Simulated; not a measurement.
# Se4Ga2, a composed functional: a self-consistent calculation at fixed positions

Program: an electronic-structure code (development build), plane waves with its own PAW datasets. The cell is a slab in vacuum. It was generated, and needn't be a real material.

## Input

Lengths are in Å, energies in eV and positions fractional. Keys for the starting density, mixing and convergence are left out.

```yaml
crystal:
  lattice:
    - [3.889792, 0.0, 0.0]
    - [0.004074, -3.895508, 0.0]
    - [0.0, 0.0, 22.67299675]
  atoms:
    - { symbol: Se, position: [0.951324, 0.988581, 0.62415441] }
    - { symbol: Se, position: [0.486825, 0.517923, 0.6251047] }
    - { symbol: Se, position: [0.985009, 0.514681, 0.49361408] }
    - { symbol: Se, position: [0.509922, 0.986451, 0.40277542] }
    - { symbol: Ga, position: [0.985163, 0.492581, 0.3748953] }
    - { symbol: Ga, position: [0.549914, 0.981817, 0.53059459] }
kpoints:
  mp_grid: { grid: [5, 5, 1], shift: [0.5, 0.5, 0.0] }
magnetization:
  spin_polarized: false
scf:
  occupations: { method: fermi_dirac }
  lower_state_search: "off"
hamiltonian:
  pseudopotentials: { kind: paw }
  xc: { exchange: { b88: 0.64, rpbe: 0.36 }, correlation: lyp }
efield:
  axis: 3
  dipole_correction: true
  amplitude: -0.121
basis:
  ecutwfc: 420
```

## Result

- Free energy: -29495.4640 eV per cell, -4915.9107 eV per atom (its zero depends on the PAW datasets)
- Energy extrapolated to zero smearing: -29495.4185 eV per cell
- Valence electrons: 90
- k-points at the start of the run: 13
- Spin: not polarised

Electrons near each atom are the smooth valence density's integral over a sphere (radii in Å: Se 1.40, Ga 1.40). The spheres may overlap, only waves up to 11 Å⁻¹ are summed, and the values aren't ionic charges.

| Atom | Electrons |
|---|---|
| Se 1 | 14.92 |
| Se 2 | 14.88 |
| Se 3 | 14.96 |
| Se 4 | 14.87 |
| Ga 5 | 11.68 |
| Ga 6 | 11.79 |

Long-wave Fourier components of the smooth valence density, as its integral over the cell times exp(-iG·r), in electrons:

| h k l | d, Å | Re | Im |
|---|---|---|---|
| 0 0 1 | 22.673 | -73.1 | 6.02 |
| 0 0 2 | 11.336 | 32.5 | -7.28 |
| 0 0 3 | 7.558 | 8.36 | 2.97 |
| 0 0 4 | 5.668 | -28.2 | 3.14 |
| 0 0 5 | 4.535 | 20.4 | -5.72 |
| 0 1 0 | 3.896 | 0.01 | 5.20 |
| 1 0 0 | 3.890 | -0.15 | 8.77 |
| 0 1 1 | 3.839 | -2.09 | -2.02 |
| 0 1 -1 | 3.839 | 0.94 | -6.84 |
| 1 0 1 | 3.834 | -0.89 | -10.2 |
| 1 0 -1 | 3.834 | 1.79 | -4.72 |
| 0 0 6 | 3.779 | 5.10 | 1.89 |
| 0 1 2 | 3.684 | 3.38 | -0.68 |
| 0 1 -2 | 3.684 | -0.74 | 5.76 |

This state isn't known to be the ground state.
